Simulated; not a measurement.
# Er2Sb2, PBE: a self-consistent calculation at fixed positions

Program: an electronic-structure code (development build), plane waves with its own PAW datasets. The cell matches entry 9008629 of the Crystallography Open Database, at 1.009 times its volume per atom.

## Input

Lengths are in Å, energies in eV and positions fractional. Keys for the starting density, mixing and convergence are left out.

```yaml
crystal:
  lattice:
    - [0.0, 3.06207507, 3.06207507]
    - [6.12415014, 0.0, 6.12415014]
    - [3.06207507, 3.06207507, 0.0]
  atoms:
    - { symbol: Er, position: [0.0, 0.0, 0.0], spin: 3.0 }
    - { symbol: Er, position: [0.0, 0.5, 0.0], spin: -3.0 }
    - { symbol: Sb, position: [0.5, 0.25, 0.5] }
    - { symbol: Sb, position: [0.5, 0.75, 0.5] }
kpoints:
  mp_grid: { grid: [5, 3, 5], shift: [0.0, 0.5, 0.0] }
magnetization:
  spin_polarized: true
scf:
  occupations: { method: fermi_dirac }
hamiltonian:
  pseudopotentials: { kind: paw }
  xc: pbe
basis:
  ecutwfc: 420
```

## Result

- Free energy: -37147.4906 eV per cell, -9286.8727 eV per atom (its zero depends on the PAW datasets)
- Energy extrapolated to zero smearing: -37147.3736 eV per cell
- Valence electrons: 74
- k-points at the start of the run: 24
- Spin: collinear
- Total spin moment of the cell: about 0.0 μB

Electrons near each atom are the smooth valence density's integral over a sphere (radii in Å: Er 1.40, Sb 1.40). The spheres may overlap, only waves up to 11 Å⁻¹ are summed, and the values aren't ionic charges. The spin moments are the program's own, from other spheres that don't overlap.

| Atom | Electrons | Spin moment, μB |
|---|---|---|
| Er 1 | 19.89 | 2.62 |
| Er 2 | 19.89 | -2.62 |
| Sb 3 | 13.30 | 0.00 |
| Sb 4 | 13.30 | 0.00 |

Long-wave Fourier components of the smooth valence density, as its integral over the cell times exp(-iG·r), in electrons:

| h k l | d, Å | Re | Im |
|---|---|---|---|
| 0 0 1 | 3.536 | 11.5 | 0.00 |
| 0 2 0 | 3.536 | 11.5 | 0.00 |
| 1 0 0 | 3.536 | 11.5 | 0.00 |
| 1 2 1 | 3.536 | 11.5 | 0.00 |
| 0 2 1 | 3.062 | 47.3 | 0.00 |
| 1 0 1 | 3.062 | 47.3 | 0.00 |
| 1 2 0 | 3.062 | 47.3 | 0.00 |
| 0 2 -1 | 2.165 | 35.0 | 0.00 |
| 1 0 -1 | 2.165 | 35.0 | 0.00 |
| 1 2 2 | 2.165 | 35.0 | 0.00 |
| 1 4 1 | 2.165 | 35.0 | 0.00 |
| 1 -2 0 | 2.165 | 35.0 | 0.00 |
| 2 2 1 | 2.165 | 35.0 | 0.00 |
| 0 2 2 | 1.847 | 8.10 | 0.00 |

This state isn't known to be the ground state. An open f shell has many self-consistent states, and a run often ends in a higher one.
